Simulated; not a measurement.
# Bi4Cl4S4, PBE: a self-consistent calculation at fixed positions

Program: an electronic-structure code (development build), plane waves with its own PAW datasets. The cell is a slab in vacuum. It was generated, and needn't be a real material.

## Input

Lengths are in Å, energies in eV and positions fractional. Keys for the starting density, mixing and convergence are left out.

```yaml
crystal:
  lattice:
    - [3.9053, 0.0, 0.0]
    - [-0.03997, 9.620487, 0.0]
    - [0.0, 0.0, 16.475806]
  atoms:
    - { symbol: Bi, position: [0.254877, 0.885441, 0.451765] }
    - { symbol: Bi, position: [0.758589, 0.144373, 0.355064] }
    - { symbol: Bi, position: [0.345254, 0.621813, 0.263855] }
    - { symbol: Bi, position: [0.72232, 0.351261, 0.130937] }
    - { symbol: Cl, position: [0.215309, 0.217419, 0.202236] }
    - { symbol: Cl, position: [0.687943, 0.769224, 0.191484] }
    - { symbol: Cl, position: [0.304278, 0.274528, 0.420828] }
    - { symbol: Cl, position: [0.711071, 0.723223, 0.410961] }
    - { symbol: S, position: [0.251843, 0.955028, 0.336673] }
    - { symbol: S, position: [0.677347, 0.027383, 0.071524] }
    - { symbol: S, position: [0.343582, 0.527879, 0.084548] }
    - { symbol: S, position: [0.735533, 0.43312, 0.29547] }
kpoints:
  mp_grid: { grid: [5, 2, 1], shift: [0.0, 0.5, 0.0] }
magnetization:
  spin_polarized: false
scf:
  occupations: { method: fermi_dirac }
  lower_state_search: "off"
hamiltonian:
  pseudopotentials: { kind: paw }
  xc: pbe
basis:
  ecutwfc: 420
```

## Result

- Free energy: -57508.9437 eV per cell, -4792.4120 eV per atom (its zero depends on the PAW datasets)
- Energy extrapolated to zero smearing: -57508.7902 eV per cell
- Valence electrons: 112
- k-points at the start of the run: 5
- Spin: not polarised

Electrons near each atom are the smooth valence density's integral over a sphere (radii in Å: Bi 1.40, Cl 1.28, S 1.32). The spheres may overlap, only waves up to 11 Å⁻¹ are summed, and the values aren't ionic charges.

| Atom | Electrons |
|---|---|
| Bi 1 | 13.27 |
| Bi 2 | 12.76 |
| Bi 3 | 12.86 |
| Bi 4 | 12.77 |
| Cl 5 | 6.29 |
| Cl 6 | 6.31 |
| Cl 7 | 6.30 |
| Cl 8 | 6.30 |
| S 9 | 5.93 |
| S 10 | 4.81 |
| S 11 | 5.26 |
| S 12 | 5.37 |

Long-wave Fourier components of the smooth valence density, as the integral over the cell of the density times exp(-iG·r), in electrons:

| h k l | d, Å | Re | Im |
|---|---|---|---|
| 0 0 1 | 16.476 | -15.7 | -77.0 |
| 0 1 0 | 9.620 | 1.05 | -3.96 |
| 0 1 1 | 8.308 | -22.8 | -3.83 |
| 0 1 -1 | 8.308 | -13.1 | -15.3 |
| 0 0 2 | 8.238 | -11.2 | 11.6 |
| 0 1 2 | 6.257 | 8.75 | 20.3 |
| 0 1 -2 | 6.257 | 21.5 | -15.8 |
| 0 0 3 | 5.492 | -2.88 | -21.8 |
| 0 2 0 | 4.810 | -9.31 | 1.44 |
| 0 1 3 | 4.769 | -3.66 | -16.6 |
| 0 1 -3 | 4.769 | 13.5 | 9.64 |
| 0 2 1 | 4.617 | 2.01 | 7.60 |
| 0 2 -1 | 4.617 | 13.3 | -8.88 |
| 0 2 2 | 4.154 | 14.2 | 13.5 |

This state isn't known to be the ground state.
